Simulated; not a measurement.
# Pr4Cu4S8, a composed functional: a self-consistent calculation at fixed positions

Program: an electronic-structure code (development build), plane waves with its own PAW datasets. The cell is strained, with displaced atoms. It was generated, and needn't be a real material.

## Input

Lengths are in Å, energies in eV and positions fractional. Keys for the starting density, mixing and convergence are left out.

```yaml
crystal:
  lattice:
    - [6.736609, -0.016471, 0.019084]
    - [-0.018148, 7.409035, 0.135786]
    - [-1.045839, 0.130205, 6.807353]
  atoms:
    - { symbol: Pr, position: [0.80643, 0.05691, 0.203611] }
    - { symbol: Pr, position: [0.168191, 0.55052, 0.307422] }
    - { symbol: Pr, position: [0.199074, 0.983582, 0.814966] }
    - { symbol: Pr, position: [0.783907, 0.445495, 0.674119] }
    - { symbol: Cu, position: [0.403625, 0.141086, 0.452927] }
    - { symbol: Cu, position: [0.571438, 0.655541, 0.049188] }
    - { symbol: Cu, position: [0.571927, 0.840114, 0.558071] }
    - { symbol: Cu, position: [0.43557, 0.353296, 0.943292] }
    - { symbol: S, position: [0.428711, 0.618073, 0.699933] }
    - { symbol: S, position: [0.593413, 0.115996, 0.776867] }
    - { symbol: S, position: [0.5978, 0.378461, 0.260915] }
    - { symbol: S, position: [0.425203, 0.893855, 0.22792] }
    - { symbol: S, position: [0.055123, 0.209308, 0.506942] }
    - { symbol: S, position: [0.900064, 0.72308, 0.993618] }
    - { symbol: S, position: [0.911962, 0.785571, 0.509639] }
    - { symbol: S, position: [0.058827, 0.274658, 0.992033] }
kpoints:
  mp_grid: { grid: [3, 3, 3], shift: [0.0, 0.5, 0.0] }
magnetization:
  spin_polarized: false
scf:
  occupations: { method: gaussian, width: 0.0473 }
  lower_state_search: standard
hamiltonian:
  pseudopotentials: { kind: paw }
  xc: { exchange: r2scan, correlation: pbe }
basis:
  ecutwfc: 500
```

## Result

- Free energy: -61579.3917 eV per cell, -3848.7120 eV per atom (its zero depends on the PAW datasets)
- Energy extrapolated to zero smearing: -61579.3901 eV per cell
- Valence electrons: 176
- k-points at the start of the run: 14
- Spin: not polarised

Electrons near each atom are the smooth valence density's integral over a sphere (radii in Å: Pr 1.40, Cu 1.40, S 1.32). The spheres may overlap, only waves up to 11 Å⁻¹ are summed, and the values aren't ionic charges.

| Atom | Electrons |
|---|---|
| Pr 1 | 10.33 |
| Pr 2 | 10.26 |
| Pr 3 | 10.33 |
| Pr 4 | 10.34 |
| Cu 5 | 18.44 |
| Cu 6 | 18.50 |
| Cu 7 | 18.72 |
| Cu 8 | 18.47 |
| S 9 | 5.52 |
| S 10 | 5.44 |
| S 11 | 5.43 |
| S 12 | 5.44 |
| S 13 | 5.49 |
| S 14 | 5.40 |
| S 15 | 5.43 |
| S 16 | 5.43 |

Long-wave Fourier components of the smooth valence density, as its integral over the cell times exp(-iG·r), in electrons:

| h k l | d, Å | Re | Im |
|---|---|---|---|
| 0 1 0 | 7.405 | 1.73 | -1.40 |
| 0 0 1 | 6.807 | -1.71 | 1.80 |
| 1 0 0 | 6.661 | -48.2 | 2.83 |
| 1 0 -1 | 5.161 | -1.69 | 5.81 |
| 0 1 1 | 5.106 | -24.6 | -1.22 |
| 1 1 0 | 4.954 | -17.0 | -7.41 |
| 1 -1 0 | 4.951 | 19.2 | -0.48 |
| 0 1 -1 | 4.921 | -27.1 | -1.04 |
| 1 0 1 | 4.442 | -2.03 | -2.35 |
| 1 -1 -1 | 4.290 | 15.5 | -4.79 |
| 1 1 -1 | 4.180 | 16.6 | 2.14 |
| 1 1 1 | 3.851 | 44.8 | 3.52 |
| 1 -1 1 | 3.768 | 42.2 | 4.54 |
| 0 2 0 | 3.703 | -7.96 | -4.04 |

This state isn't known to be the ground state.
